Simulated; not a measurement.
# Re2Se4, PBE: a self-consistent calculation at fixed positions

Program: an electronic-structure code (development build), plane waves with its own PAW datasets. The cell is a known structure type with other elements put in, at an estimated volume. It was generated, and needn't be a real material.

## Input

Lengths are in Å, energies in eV and positions fractional. Keys for the starting density, mixing and convergence are left out.

```yaml
crystal:
  lattice:
    - [3.309525, 0.0, 0.0]
    - [-1.654762, 2.866136, 0.0]
    - [0.0, 0.0, 12.8727]
  atoms:
    - { symbol: Re, position: [0.33333, 0.66667, 0.25] }
    - { symbol: Re, position: [0.66666, 0.33333, 0.75] }
    - { symbol: Se, position: [0.33333, 0.66667, 0.6275] }
    - { symbol: Se, position: [0.66666, 0.33333, 0.1275] }
    - { symbol: Se, position: [0.33333, 0.66667, 0.8725] }
    - { symbol: Se, position: [0.66667, 0.33334, 0.3725] }
kpoints:
  mp_grid: { grid: [6, 6, 2], shift: [0.0, 0.0, 0.0] }
magnetization:
  spin_polarized: false
scf:
  occupations: { method: fermi_dirac }
  lower_state_search: "off"
hamiltonian:
  pseudopotentials: { kind: paw }
  xc: pbe
basis:
  ecutwfc: 420
```

## Result

- Free energy: -43612.8519 eV per cell, -7268.8086 eV per atom (its zero depends on the PAW datasets)
- Energy extrapolated to zero smearing: -43612.7483 eV per cell
- Valence electrons: 94
- k-points at the start of the run: 14
- Spin: not polarised

Electrons near each atom are the smooth valence density's integral over a sphere (radii in Å: Re 1.40, Se 1.40). The spheres may overlap, only waves up to 11 Å⁻¹ are summed, and the values aren't ionic charges.

| Atom | Electrons |
|---|---|
| Re 1 | 13.92 |
| Re 2 | 13.92 |
| Se 3 | 15.29 |
| Se 4 | 15.29 |
| Se 5 | 15.29 |
| Se 6 | 15.29 |

Long-wave Fourier components of the smooth valence density, as its integral over the cell times exp(-iG·r), in electrons:

| h k l | d, Å | Re | Im |
|---|---|---|---|
| 0 0 2 | 6.436 | -27.7 | 0.00 |
| 0 0 4 | 3.218 | -27.4 | 0.00 |
| 0 1 0 | 2.866 | -29.0 | 0.00 |
| 1 0 0 | 2.866 | -29.0 | 0.00 |
| 1 -1 0 | 2.866 | -29.0 | 0.00 |
| 0 1 1 | 2.798 | -12.6 | 0.00 |
| 0 1 -1 | 2.798 | 12.6 | 0.00 |
| 1 -1 1 | 2.798 | -12.6 | 0.00 |
| 1 -1 -1 | 2.798 | 12.6 | 0.00 |
| 1 0 1 | 2.798 | 12.6 | 0.00 |
| 1 0 -1 | 2.798 | -12.6 | 0.00 |
| 0 1 2 | 2.618 | 7.56 | 0.00 |
| 0 1 -2 | 2.618 | 7.56 | 0.00 |
| 1 0 2 | 2.618 | 7.56 | 0.00 |

This state isn't known to be the ground state.
